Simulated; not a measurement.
# Mn2Si2Np, LDA +U with spin-orbit coupling: a self-consistent calculation at fixed positions

Program: an electronic-structure code (development build), plane waves with its own PAW datasets. The cell matches entry 1538024 of the Crystallography Open Database, at 1.023 times its volume per atom.

## Input

Lengths are in Å, energies in eV and positions fractional. Keys for the starting density, mixing and convergence are left out.

```yaml
crystal:
  lattice:
    - [0.0, 3.924489, 0.0]
    - [3.924489, 0.0, 0.0]
    - [1.962244, 1.962244, -4.805106]
  atoms:
    - { symbol: Mn, position: [0.75, 0.25, 0.5] }
    - { symbol: Mn, position: [0.25, 0.75, 0.5] }
    - { symbol: Si, position: [0.375, 0.375, 0.25] }
    - { symbol: Si, position: [0.625, 0.625, 0.75] }
    - { symbol: Np, position: [0.0, 0.0, 0.0] }
kpoints:
  mp_grid: { grid: [5, 5, 4], shift: [0.5, 0.5, 0.0] }
magnetization:
  noncollinear: true
  spin_orbit: true
scf:
  occupations: { method: gaussian, width: 0.062 }
hamiltonian:
  pseudopotentials: { kind: paw_fr }
  xc: lda
  hubbard:
    projectors: all-electron-ortho-atomic
    sites: [{ species: Np, l: f, u_eff: 1.23 }]
basis:
  ecutwfc: 420
```

## Result

- Free energy: -23166.8934 eV per cell, -4633.3787 eV per atom (its zero depends on the PAW datasets)
- Energy extrapolated to zero smearing: -23166.8830 eV per cell
- Valence electrons: 53
- k-points at the start of the run: 33
- Spin: spinor wavefunctions, with every site's spin moment under 0.01 μB

Electrons near each atom are the smooth valence density's integral over a sphere (radii in Å: Mn 1.40, Si 1.40, Np 1.40). The spheres may overlap, only waves up to 11 Å⁻¹ are summed, and the values aren't ionic charges.

| Atom | Electrons |
|---|---|
| Mn 1 | 15.13 |
| Mn 2 | 15.13 |
| Si 3 | 4.06 |
| Si 4 | 4.06 |
| Np 5 | 12.05 |

Eigenvalues of the Hubbard occupation matrices (spin and orbital together):

- Np 5 5f: 0.05 0.05 0.05 0.05 0.06 0.06 0.06 0.06 0.31 0.31 0.68 0.68 0.73 0.73

Long-wave Fourier components of the smooth valence density, as the integral over the cell of the density times exp(-iG·r), in electrons:

| h k l | d, Å | Re | Im |
|---|---|---|---|
| 0 0 1 | 4.805 | -15.3 | 0.00 |
| 0 1 0 | 3.633 | 5.82 | 0.00 |
| 0 1 1 | 3.633 | 5.82 | 0.00 |
| 1 0 0 | 3.633 | 5.82 | 0.00 |
| 1 0 1 | 3.633 | 5.82 | 0.00 |
| 1 1 1 | 2.775 | -12.4 | 0.00 |
| 1 -1 0 | 2.775 | -12.4 | 0.00 |
| 0 1 2 | 2.482 | 5.47 | 0.00 |
| 0 1 -1 | 2.482 | 5.47 | 0.00 |
| 1 0 2 | 2.482 | 5.47 | 0.00 |
| 1 0 -1 | 2.482 | 5.47 | 0.00 |
| 1 -1 1 | 2.403 | 22.0 | 0.00 |
| 1 -1 -1 | 2.403 | 22.0 | 0.00 |
| 1 1 0 | 2.403 | 22.0 | 0.00 |

A later search on this cell and these settings reached a lower state, so the state above isn't the ground state. An open f shell has many self-consistent states, and a run often ends in a higher one.
